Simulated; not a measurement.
# O, PBE: a self-consistent calculation at fixed positions

Program: an electronic-structure code (development build), plane waves with its own PAW datasets. The system is an isolated atom, molecule or cluster in a periodic box.

## Input

Lengths are in Å, energies in eV and positions fractional. Keys for the starting density, mixing and convergence are left out.

```yaml
crystal:
  lattice:
    - [6.4434, 0.0, 0.0]
    - [0.0, 5.714419, 0.0]
    - [0.0, 0.0, 7.827507]
  atoms:
    - { symbol: O, position: [0.65708, 0.492646, 0.302056] }
kpoints:
  mp_grid: { grid: [1, 1, 1], shift: [0.0, 0.0, 0.0] }
magnetization:
  spin_polarized: false
scf:
  occupations: { method: fermi_dirac }
  lower_state_search: "off"
hamiltonian:
  pseudopotentials: { kind: paw }
  xc: pbe
basis:
  ecutwfc: 420
```

## Result

- Free energy: -560.3309 eV per cell, -560.3309 eV per atom (its zero depends on the PAW datasets)
- Energy extrapolated to zero smearing: -560.1400 eV per cell
- Valence electrons: 6
- k-points at the start of the run: 1
- Spin: not polarised

Electrons near each atom are the smooth valence density's integral over a sphere (radii in Å: O 0.95). The spheres may overlap, only waves up to 11 Å⁻¹ are summed, and the values aren't ionic charges.

| Atom | Electrons |
|---|---|
| O 1 | 5.00 |

Long-wave Fourier components of the smooth valence density, as its integral over the cell times exp(-iG·r), in electrons:

| h k l | d, Å | Re | Im |
|---|---|---|---|
| 0 0 1 | 7.827 | -1.82 | -5.36 |
| 1 0 0 | 6.443 | -3.04 | 4.60 |
| 0 1 0 | 5.714 | -5.39 | -0.25 |
| 1 0 1 | 4.975 | 5.05 | 1.32 |
| 1 0 -1 | 4.975 | -3.20 | -4.12 |
| 0 1 1 | 4.615 | 1.42 | 4.91 |
| 0 1 -1 | 4.615 | 1.86 | -4.75 |
| 1 1 0 | 4.275 | 2.93 | -4.02 |
| 1 -1 0 | 4.275 | 2.55 | -4.28 |
| 0 0 2 | 3.914 | -3.81 | 2.92 |
| 1 1 1 | 3.752 | -4.51 | -1.41 |
| 1 1 -1 | 3.752 | 2.72 | 3.86 |
| 1 -1 1 | 3.752 | -4.62 | -0.99 |
| 1 -1 -1 | 3.752 | 3.07 | 3.59 |

This state isn't known to be the ground state.
